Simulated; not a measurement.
# Cr4Si2O8, a composed functional: a self-consistent calculation at fixed positions

Program: an electronic-structure code (development build), plane waves with its own PAW datasets. The cell matches entry 9006640 of the Crystallography Open Database, at 1.043 times its volume per atom.

## Input

Lengths are in Å, energies in eV and positions fractional. Keys for the starting density, mixing and convergence are left out.

```yaml
crystal:
  lattice:
    - [0.0, 5.66215418, 4.86068635]
    - [2.89089304, 0.0, 4.86068635]
    - [2.89089304, 5.66215418, 0.0]
  atoms:
    - { symbol: Cr, position: [0.48166, 0.48166, 0.76834], spin: 3.0 }
    - { symbol: Cr, position: [0.76834, 0.76834, 0.48166], spin: -3.0 }
    - { symbol: Cr, position: [0.51834, 0.51834, 0.23166], spin: 3.0 }
    - { symbol: Cr, position: [0.23166, 0.23166, 0.51834], spin: -3.0 }
    - { symbol: Si, position: [0.125, 0.125, 0.125], spin: 0.0 }
    - { symbol: Si, position: [0.875, 0.875, 0.875], spin: 0.0 }
    - { symbol: O, position: [0.32268, 0.13702, 0.7757], spin: 0.0 }
    - { symbol: O, position: [0.13702, 0.32268, 0.2646], spin: 0.0 }
    - { symbol: O, position: [0.2646, 0.7757, 0.13702], spin: 0.0 }
    - { symbol: O, position: [0.7757, 0.2646, 0.32268], spin: 0.0 }
    - { symbol: O, position: [0.67732, 0.86298, 0.2243], spin: 0.0 }
    - { symbol: O, position: [0.86298, 0.67732, 0.7354], spin: 0.0 }
    - { symbol: O, position: [0.7354, 0.2243, 0.86298], spin: 0.0 }
    - { symbol: O, position: [0.2243, 0.7354, 0.67732], spin: 0.0 }
kpoints:
  mp_grid: { grid: [4, 4, 4], shift: [0.5, 0.5, 0.0] }
magnetization:
  spin_polarized: true
scf:
  occupations: { method: cold, width: 0.0573 }
hamiltonian:
  pseudopotentials: { kind: paw }
  xc:
    exchange: { pbe: { weight: 1.0, kappa: 0.715, mu: 0.2379 } }
    correlation: { pbe: 1.0 }
total_charge: -1
basis:
  ecutwfc: 420
```

## Result

- Free energy: -19348.4807 eV per cell, -1382.0343 eV per atom (its zero depends on the PAW datasets)
- Energy extrapolated to zero smearing: -19348.4801 eV per cell
- Valence electrons: 113
- k-points at the start of the run: 22
- Spin: collinear
- Total spin moment of the cell: about 0.0 μB

Electrons near each atom are the smooth valence density's integral over a sphere (radii in Å: Cr 1.40, Si 1.40, O 0.95). The spheres may overlap, only waves up to 11 Å⁻¹ are summed, and the values aren't ionic charges. The spin moments are the program's own, from other spheres that don't overlap.

| Atom | Electrons | Spin moment, μB |
|---|---|---|
| Cr 1 | 13.39 | 3.00 |
| Cr 2 | 13.39 | -2.99 |
| Cr 3 | 13.39 | 3.00 |
| Cr 4 | 13.39 | -2.99 |
| Si 5 | 6.95 | 0.00 |
| Si 6 | 6.95 | 0.00 |
| O 7 | 5.85 | 0.01 |
| O 8 | 5.85 | 0.01 |
| O 9 | 5.85 | -0.01 |
| O 10 | 5.85 | -0.01 |
| O 11 | 5.85 | 0.01 |
| O 12 | 5.85 | 0.01 |
| O 13 | 5.85 | -0.01 |
| O 14 | 5.85 | -0.01 |

Long-wave Fourier components of the smooth valence density, as its integral over the cell times exp(-iG·r), in electrons:

| h k l | d, Å | Re | Im |
|---|---|---|---|
| 0 0 1 | 4.551 | -14.2 | 0.00 |
| 1 0 0 | 4.551 | -14.2 | 0.00 |
| 0 1 0 | 4.551 | -14.2 | 0.00 |
| 1 1 1 | 4.551 | 14.2 | 0.00 |
| 0 1 -1 | 3.688 | -0.55 | 0.00 |
| 2 1 1 | 3.688 | 0.55 | 0.00 |
| 1 0 2 | 3.006 | 0.35 | 0.00 |
| 1 -1 1 | 3.006 | -0.35 | 0.00 |
| 2 0 1 | 3.006 | 0.35 | 0.00 |
| 2 1 2 | 3.006 | 0.35 | 0.00 |
| 2 0 2 | 2.831 | -26.7 | 0.00 |
| 1 1 -1 | 2.743 | 28.2 | 0.00 |
| 2 1 0 | 2.743 | -28.2 | 0.00 |
| 1 2 0 | 2.743 | -28.2 | 0.00 |

This state isn't known to be the ground state.
